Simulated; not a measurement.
# Sm2Fe4, a composed functional +U: a self-consistent calculation at fixed positions

Program: an electronic-structure code (development build), plane waves with its own PAW datasets. The cell is a known structure type with other elements put in, at an estimated volume. It was generated, and needn't be a real material.

## Input

Lengths are in Å, energies in eV and positions fractional. Keys for the starting density, mixing and convergence are left out.

```yaml
crystal:
  lattice:
    - [0.0, 3.793952, 3.793952]
    - [3.793952, 0.0, 3.793952]
    - [3.793952, 3.793952, 0.0]
  atoms:
    - { symbol: Sm, position: [0.0, 0.0, 0.0] }
    - { symbol: Sm, position: [0.25, 0.25, 0.25] }
    - { symbol: Fe, position: [0.625, 0.625, 0.625] }
    - { symbol: Fe, position: [0.125, 0.625, 0.625] }
    - { symbol: Fe, position: [0.625, 0.625, 0.125] }
    - { symbol: Fe, position: [0.625, 0.125, 0.625] }
kpoints:
  mp_grid: { grid: [4, 4, 4], shift: [0.0, 0.0, 0.0] }
magnetization:
  spin_polarized: false
scf:
  occupations: { method: methfessel_paxton, width: 0.0171 }
hamiltonian:
  pseudopotentials: { kind: paw }
  xc: { exchange: r2scan, correlation: pbe }
  hubbard:
    projectors: all-electron-ortho-atomic
    sites: [{ species: Fe, l: d, u_eff: 4.75 }]
basis:
  ecutwfc: 500
```

## Result

- Free energy: -34424.8279 eV per cell, -5737.4713 eV per atom (its zero depends on the PAW datasets)
- Energy extrapolated to zero smearing: -34424.8278 eV per cell
- Valence electrons: 96
- k-points at the start of the run: 36 (the crystal's symmetry wasn't imposed)
- Spin: not polarised

Electrons near each atom are the smooth valence density's integral over a sphere (radii in Å: Sm 1.40, Fe 1.40). The spheres may overlap, only waves up to 11 Å⁻¹ are summed, and the values aren't ionic charges.

| Atom | Electrons |
|---|---|
| Sm 1 | 13.83 |
| Sm 2 | 13.83 |
| Fe 3 | 15.52 |
| Fe 4 | 15.52 |
| Fe 5 | 15.52 |
| Fe 6 | 15.49 |

Eigenvalues of the Hubbard occupation matrices (for one spin):

- Fe 3 3d: 0.14 0.41 0.93 0.95 0.96
- Fe 4 3d: 0.14 0.41 0.93 0.95 0.96
- Fe 5 3d: 0.14 0.41 0.93 0.95 0.96
- Fe 6 3d: 0.24 0.24 0.95 0.95 0.96

Long-wave Fourier components of the smooth valence density, as its integral over the cell times exp(-iG·r), in electrons:

| h k l | d, Å | Re | Im |
|---|---|---|---|
| 0 0 1 | 4.381 | -7.56 | 7.56 |
| 0 1 0 | 4.381 | -7.59 | 7.59 |
| 1 0 0 | 4.381 | -7.56 | 7.56 |
| 1 1 1 | 4.381 | -7.56 | -7.56 |
| 0 1 1 | 3.794 | 0.00 | -0.04 |
| 1 0 1 | 3.794 | 0.00 | 0.04 |
| 1 1 0 | 3.794 | 0.00 | -0.04 |
| 0 1 -1 | 2.683 | 15.4 | 0.00 |
| 1 0 -1 | 2.683 | 15.4 | 0.00 |
| 1 1 2 | 2.683 | 15.4 | 0.00 |
| 1 2 1 | 2.683 | 15.4 | 0.00 |
| 1 -1 0 | 2.683 | 15.4 | 0.00 |
| 2 1 1 | 2.683 | 15.4 | 0.00 |
| 0 1 2 | 2.288 | 19.8 | 19.8 |

This state isn't known to be the ground state.
